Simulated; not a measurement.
# K2OsC6, r2SCAN: a self-consistent calculation at fixed positions

Program: an electronic-structure code (development build), plane waves with its own PAW datasets. The cell is a known structure type with other elements put in, at an estimated volume. It was generated, and needn't be a real material.

## Input

Lengths are in Å, energies in eV and positions fractional. Keys for the starting density, mixing and convergence are left out.

```yaml
crystal:
  lattice:
    - [0.0, 3.929959, 3.929959]
    - [3.929959, 0.0, 3.929959]
    - [3.929959, 3.929959, 0.0]
  atoms:
    - { symbol: K, position: [0.25, 0.25, 0.25] }
    - { symbol: K, position: [0.75, 0.75, 0.75] }
    - { symbol: Os, position: [0.0, 0.0, 0.0] }
    - { symbol: C, position: [0.757, 0.243, 0.243] }
    - { symbol: C, position: [0.243, 0.757, 0.243] }
    - { symbol: C, position: [0.243, 0.757, 0.757] }
    - { symbol: C, position: [0.757, 0.243, 0.757] }
    - { symbol: C, position: [0.243, 0.243, 0.757] }
    - { symbol: C, position: [0.757, 0.757, 0.243] }
kpoints:
  mp_grid: { grid: [4, 4, 4], shift: [0.0, 0.0, 0.0] }
magnetization:
  spin_polarized: false
scf:
  occupations: { method: cold, width: 0.055 }
  lower_state_search: "off"
hamiltonian:
  pseudopotentials: { kind: paw }
  xc: r2scan
basis:
  ecutwfc: 500
```

## Result

- Free energy: -15965.8969 eV per cell, -1773.9885 eV per atom (its zero depends on the PAW datasets)
- Energy extrapolated to zero smearing: -15965.8984 eV per cell
- Valence electrons: 58
- k-points at the start of the run: 8
- Spin: not polarised

Electrons near each atom are the smooth valence density's integral over a sphere (radii in Å: K 1.40, Os 1.40, C 1.06). The spheres may overlap, only waves up to 11 Å⁻¹ are summed, and the values aren't ionic charges.

| Atom | Electrons |
|---|---|
| K 1 | 8.04 |
| K 2 | 8.04 |
| Os 3 | 16.42 |
| C 4 | 3.45 |
| C 5 | 3.45 |
| C 6 | 3.45 |
| C 7 | 3.45 |
| C 8 | 3.45 |
| C 9 | 3.45 |

Long-wave Fourier components of the smooth valence density, as its integral over the cell times exp(-iG·r), in electrons:

| h k l | d, Å | Re | Im |
|---|---|---|---|
| 0 0 1 | 4.538 | 12.8 | 0.00 |
| 0 1 0 | 4.538 | 12.8 | 0.00 |
| 1 0 0 | 4.538 | 12.8 | 0.00 |
| 1 1 1 | 4.538 | 12.8 | 0.00 |
| 0 1 1 | 3.930 | 4.57 | 0.00 |
| 1 0 1 | 3.930 | 4.57 | 0.00 |
| 1 1 0 | 3.930 | 4.57 | 0.00 |
| 1 2 1 | 2.779 | 13.7 | 0.00 |
| 2 1 1 | 2.779 | 13.7 | 0.00 |
| 0 1 -1 | 2.779 | 13.7 | 0.00 |
| 1 0 -1 | 2.779 | 13.7 | 0.00 |
| 1 1 2 | 2.779 | 13.7 | 0.00 |
| 1 -1 0 | 2.779 | 13.7 | 0.00 |
| 0 1 2 | 2.370 | 6.55 | 0.00 |

This state isn't known to be the ground state.
